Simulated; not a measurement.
# KCrF6Cs2, PBE: a self-consistent calculation at fixed positions

Program: an electronic-structure code (development build), plane waves with its own PAW datasets. The cell is disordered. It was generated, and needn't be a real material.

## Input

Lengths are in Å, energies in eV and positions fractional. Keys for the starting density, mixing and convergence are left out.

```yaml
crystal:
  lattice:
    - [6.648889, 0.340892, 0.701139]
    - [-0.665762, 5.176518, 0.473231]
    - [-0.242553, -1.312611, 5.712065]
  atoms:
    - { symbol: K, position: [0.761898, 0.794338, 0.047953] }
    - { symbol: Cr, position: [0.116396, 0.726714, 0.346873] }
    - { symbol: F, position: [0.738663, 0.67448, 0.458737] }
    - { symbol: F, position: [0.346313, 0.407925, 0.528455] }
    - { symbol: F, position: [0.143536, 0.78725, 0.986251] }
    - { symbol: F, position: [0.216394, 0.879749, 0.708721] }
    - { symbol: F, position: [0.746856, 0.26611, 0.221188] }
    - { symbol: F, position: [0.513959, 0.849742, 0.395161] }
    - { symbol: Cs, position: [0.36818, 0.26173, 0.049735] }
    - { symbol: Cs, position: [0.927442, 0.249647, 0.632691] }
kpoints:
  mp_grid: { grid: [3, 4, 3], shift: [0.5, 0.5, 0.5] }
magnetization:
  spin_polarized: false
scf:
  occupations: { method: gaussian, width: 0.0152 }
hamiltonian:
  pseudopotentials: { kind: paw }
  xc: pbe
basis:
  ecutwfc: 420
```

## Result

- Free energy: -21103.3897 eV per cell, -2110.3390 eV per atom (its zero depends on the PAW datasets)
- Energy extrapolated to zero smearing: -21103.3872 eV per cell
- Valence electrons: 83
- k-points at the start of the run: 18
- Spin: not polarised

Electrons near each atom are the smooth valence density's integral over a sphere (radii in Å: K 1.40, Cr 1.40, F 0.96, Cs 1.40). The spheres may overlap, only waves up to 11 Å⁻¹ are summed, and the values aren't ionic charges.

| Atom | Electrons |
|---|---|
| K 1 | 7.89 |
| Cr 2 | 12.56 |
| F 3 | 6.56 |
| F 4 | 6.58 |
| F 5 | 6.64 |
| F 6 | 6.61 |
| F 7 | 6.65 |
| F 8 | 6.54 |
| Cs 9 | 6.71 |
| Cs 10 | 6.71 |

Long-wave Fourier components of the smooth valence density, as its integral over the cell times exp(-iG·r), in electrons:

| h k l | d, Å | Re | Im |
|---|---|---|---|
| 1 0 0 | 6.674 | 5.61 | -6.12 |
| 0 0 1 | 5.813 | -10.5 | -13.6 |
| 0 1 0 | 5.188 | 0.72 | 18.1 |
| 1 0 1 | 4.476 | 10.5 | 4.58 |
| 1 0 -1 | 4.296 | -6.68 | -0.85 |
| 1 -1 0 | 4.222 | -5.43 | -10.0 |
| 0 1 -1 | 4.136 | 0.41 | -7.43 |
| 1 1 0 | 3.981 | 6.65 | 7.28 |
| 0 1 1 | 3.651 | 13.4 | -0.23 |
| 1 -1 1 | 3.645 | 0.13 | -0.90 |
| 1 1 -1 | 3.399 | -7.67 | 3.85 |
| 2 0 0 | 3.337 | -17.1 | -6.85 |
| 1 -1 -1 | 3.225 | 2.46 | -13.2 |
| 1 1 1 | 3.180 | 9.59 | 6.97 |

This state isn't known to be the ground state.
